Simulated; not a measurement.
# V6Sb2, r2SCAN: a self-consistent calculation at fixed positions

Program: an electronic-structure code (development build), plane waves with its own PAW datasets. The cell is a known structure type with other elements put in, at an estimated volume. It was generated, and needn't be a real material.

## Input

Lengths are in Å, energies in eV and positions fractional. Keys for the starting density, mixing and convergence are left out.

```yaml
crystal:
  lattice:
    - [5.089107, 0.0, 0.0]
    - [0.0, 5.089107, 0.0]
    - [0.0, 0.0, 5.089107]
  atoms:
    - { symbol: V, position: [0.25, 0.0, 0.5] }
    - { symbol: V, position: [0.5, 0.75, 0.0] }
    - { symbol: V, position: [0.75, 0.0, 0.5] }
    - { symbol: V, position: [0.5, 0.25, 0.0] }
    - { symbol: V, position: [0.0, 0.5, 0.75] }
    - { symbol: V, position: [0.0, 0.5, 0.25] }
    - { symbol: Sb, position: [0.0, 0.0, 0.0] }
    - { symbol: Sb, position: [0.5, 0.5, 0.5] }
kpoints:
  mp_grid: { grid: [4, 4, 4], shift: [0.5, 0.5, 0.5] }
magnetization:
  spin_polarized: false
scf:
  occupations: { method: cold, width: 0.1104 }
  lower_state_search: "off"
hamiltonian:
  pseudopotentials: { kind: paw }
  xc: r2scan
basis:
  ecutwfc: 500
```

## Result

- Free energy: -30502.1539 eV per cell, -3812.7692 eV per atom (its zero depends on the PAW datasets)
- Energy extrapolated to zero smearing: -30502.1539 eV per cell
- Valence electrons: 108
- k-points at the start of the run: 4
- Spin: not polarised

Electrons near each atom are the smooth valence density's integral over a sphere (radii in Å: V 1.40, Sb 1.40). The spheres may overlap, only waves up to 11 Å⁻¹ are summed, and the values aren't ionic charges.

| Atom | Electrons |
|---|---|
| V 1 | 12.15 |
| V 2 | 12.15 |
| V 3 | 12.15 |
| V 4 | 12.15 |
| V 5 | 12.15 |
| V 6 | 12.15 |
| Sb 7 | 13.38 |
| Sb 8 | 13.38 |

Long-wave Fourier components of the smooth valence density, as its integral over the cell times exp(-iG·r), in electrons:

| h k l | d, Å | Re | Im |
|---|---|---|---|
| 0 1 1 | 3.599 | 1.45 | 0.00 |
| 0 1 -1 | 3.599 | 1.45 | 0.00 |
| 1 0 1 | 3.599 | 1.45 | 0.00 |
| 1 0 -1 | 3.599 | 1.45 | 0.00 |
| 1 1 0 | 3.599 | 1.45 | 0.00 |
| 1 -1 0 | 3.599 | 1.45 | 0.00 |
| 0 0 2 | 2.545 | 29.9 | 0.00 |
| 0 2 0 | 2.545 | 29.9 | 0.00 |
| 2 0 0 | 2.545 | 29.9 | 0.00 |
| 0 1 2 | 2.276 | 25.9 | 0.00 |
| 0 1 -2 | 2.276 | 25.9 | 0.00 |
| 0 2 1 | 2.276 | -25.9 | 0.00 |
| 0 2 -1 | 2.276 | -25.9 | 0.00 |
| 1 0 2 | 2.276 | -25.9 | 0.00 |

This state isn't known to be the ground state.
